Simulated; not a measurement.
# Tb2Os4, PBE: a self-consistent calculation at fixed positions

Program: an electronic-structure code (development build), plane waves with its own PAW datasets. The cell is a known structure type with other elements put in, then strained and with its atoms displaced. It was generated, and needn't be a real material.

## Input

Lengths are in Å, energies in eV and positions fractional. Keys for the starting density, mixing and convergence are left out.

```yaml
crystal:
  lattice:
    - [-0.045011, 3.82416, 3.758237]
    - [3.709643, -0.00242, 3.715646]
    - [3.719029, 3.790954, -0.011806]
  atoms:
    - { symbol: Tb, position: [0.998886, 0.999478, 0.043018] }
    - { symbol: Tb, position: [0.240768, 0.227875, 0.263393] }
    - { symbol: Os, position: [0.63292, 0.588104, 0.674724] }
    - { symbol: Os, position: [0.13513, 0.660271, 0.582948] }
    - { symbol: Os, position: [0.62243, 0.589421, 0.129475] }
    - { symbol: Os, position: [0.620629, 0.139913, 0.606894] }
kpoints:
  mp_grid: { grid: [4, 4, 4], shift: [0.0, 0.0, 0.0] }
magnetization:
  spin_polarized: false
scf:
  occupations: { method: fermi_dirac }
  lower_state_search: "off"
hamiltonian:
  pseudopotentials: { kind: paw }
  xc: pbe
basis:
  ecutwfc: 420
```

## Result

- Free energy: -65416.0199 eV per cell, -10902.6700 eV per atom (its zero depends on the PAW datasets)
- Energy extrapolated to zero smearing: -65415.3007 eV per cell
- Valence electrons: 102
- k-points at the start of the run: 36
- Spin: not polarised

Electrons near each atom are the smooth valence density's integral over a sphere (radii in Å: Tb 1.40, Os 1.40). The spheres may overlap, only waves up to 11 Å⁻¹ are summed, and the values aren't ionic charges.

| Atom | Electrons |
|---|---|
| Tb 1 | 17.13 |
| Tb 2 | 17.09 |
| Os 3 | 15.09 |
| Os 4 | 15.06 |
| Os 5 | 15.19 |
| Os 6 | 15.08 |

Long-wave Fourier components of the smooth valence density, as the integral over the cell of the density times exp(-iG·r), in electrons:

| h k l | d, Å | Re | Im |
|---|---|---|---|
| 1 0 0 | 4.391 | -2.05 | 2.06 |
| 0 0 1 | 4.340 | -4.25 | -3.04 |
| 0 1 0 | 4.325 | -2.51 | -0.79 |
| 1 1 1 | 4.321 | -1.29 | -9.26 |
| 1 0 1 | 3.808 | -4.96 | -2.59 |
| 1 1 0 | 3.743 | 8.74 | -2.48 |
| 0 1 1 | 3.736 | -3.25 | -4.52 |
| 2 1 1 | 2.680 | 20.5 | 3.70 |
| 1 -1 0 | 2.680 | 20.7 | -6.92 |
| 1 0 -1 | 2.663 | 20.5 | 7.99 |
| 0 1 -1 | 2.659 | 18.6 | 5.26 |
| 1 1 2 | 2.655 | 20.0 | 0.14 |
| 1 2 1 | 2.625 | 19.1 | 1.00 |
| 2 0 1 | 2.303 | 17.6 | 15.0 |

This state isn't known to be the ground state. Spin polarisation was switched off, and a magnetic state may lie much lower.
